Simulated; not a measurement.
# Hf2Hg4, a composed functional: a self-consistent calculation at fixed positions

Program: an electronic-structure code (development build), plane waves with its own PAW datasets. The cell is a known structure type with other elements put in, at an estimated volume. It was generated, and needn't be a real material.

## Input

Lengths are in Å, energies in eV and positions fractional. Keys for the starting density, mixing and convergence are left out.

```yaml
crystal:
  lattice:
    - [0.0, 4.102801, 4.102801]
    - [4.102801, 0.0, 4.102801]
    - [4.102801, 4.102801, 0.0]
  atoms:
    - { symbol: Hf, position: [0.0, 0.0, 0.0] }
    - { symbol: Hf, position: [0.25, 0.25, 0.25] }
    - { symbol: Hg, position: [0.625, 0.625, 0.625] }
    - { symbol: Hg, position: [0.125, 0.625, 0.625] }
    - { symbol: Hg, position: [0.625, 0.625, 0.125] }
    - { symbol: Hg, position: [0.625, 0.125, 0.625] }
kpoints:
  mp_grid: { grid: [2, 2, 2], shift: [0, 0, 0] }
magnetization:
  spin_polarized: false
scf:
  occupations: { method: gaussian, width: 0.1253 }
hamiltonian:
  pseudopotentials: { kind: paw }
  xc:
    exchange: pbe
    correlation: pbe
    exx: [{ coeff: 0.182, omega: 1.031 }, { coeff: 0.115 }]
basis:
  ecutwfc: 420
```

## Result

The hybrid ran on the mesh above. Its free energy and density were then corrected to a 4×4×4 mesh, by adding the change that a PBE run showed between the two meshes.

- Free energy: -86696.5072 eV per cell, -14449.4179 eV per atom (its zero depends on the PAW datasets)
- Valence electrons: 132
- k-points at the start of the run: 3
- Spin: not polarised

Electrons near each atom are the smooth valence density's integral over a sphere (radii in Å: Hf 1.40, Hg 1.40). The spheres may overlap, only waves up to 11 Å⁻¹ are summed, and the values aren't ionic charges.

| Atom | Electrons |
|---|---|
| Hf 1 | 23.57 |
| Hf 2 | 23.57 |
| Hg 3 | 18.66 |
| Hg 4 | 18.66 |
| Hg 5 | 18.66 |
| Hg 6 | 18.66 |

Long-wave Fourier components of the smooth valence density, as its integral over the cell times exp(-iG·r), in electrons:

| h k l | d, Å | Re | Im |
|---|---|---|---|
| 0 0 1 | 4.737 | -1.52 | 1.52 |
| 0 1 0 | 4.737 | -1.52 | 1.52 |
| 1 0 0 | 4.737 | -1.52 | 1.52 |
| 1 1 1 | 4.737 | -1.52 | -1.52 |
| 0 1 -1 | 2.901 | 33.6 | 0.00 |
| 1 0 -1 | 2.901 | 33.6 | 0.00 |
| 1 1 2 | 2.901 | 33.6 | 0.00 |
| 1 2 1 | 2.901 | 33.6 | 0.00 |
| 1 -1 0 | 2.901 | 33.6 | 0.00 |
| 2 1 1 | 2.901 | 33.6 | 0.00 |
| 0 1 2 | 2.474 | 29.5 | 29.5 |
| 0 2 1 | 2.474 | 29.5 | 29.5 |
| 1 0 2 | 2.474 | 29.5 | 29.5 |
| 1 1 -1 | 2.474 | 29.5 | -29.5 |

This state isn't known to be the ground state.
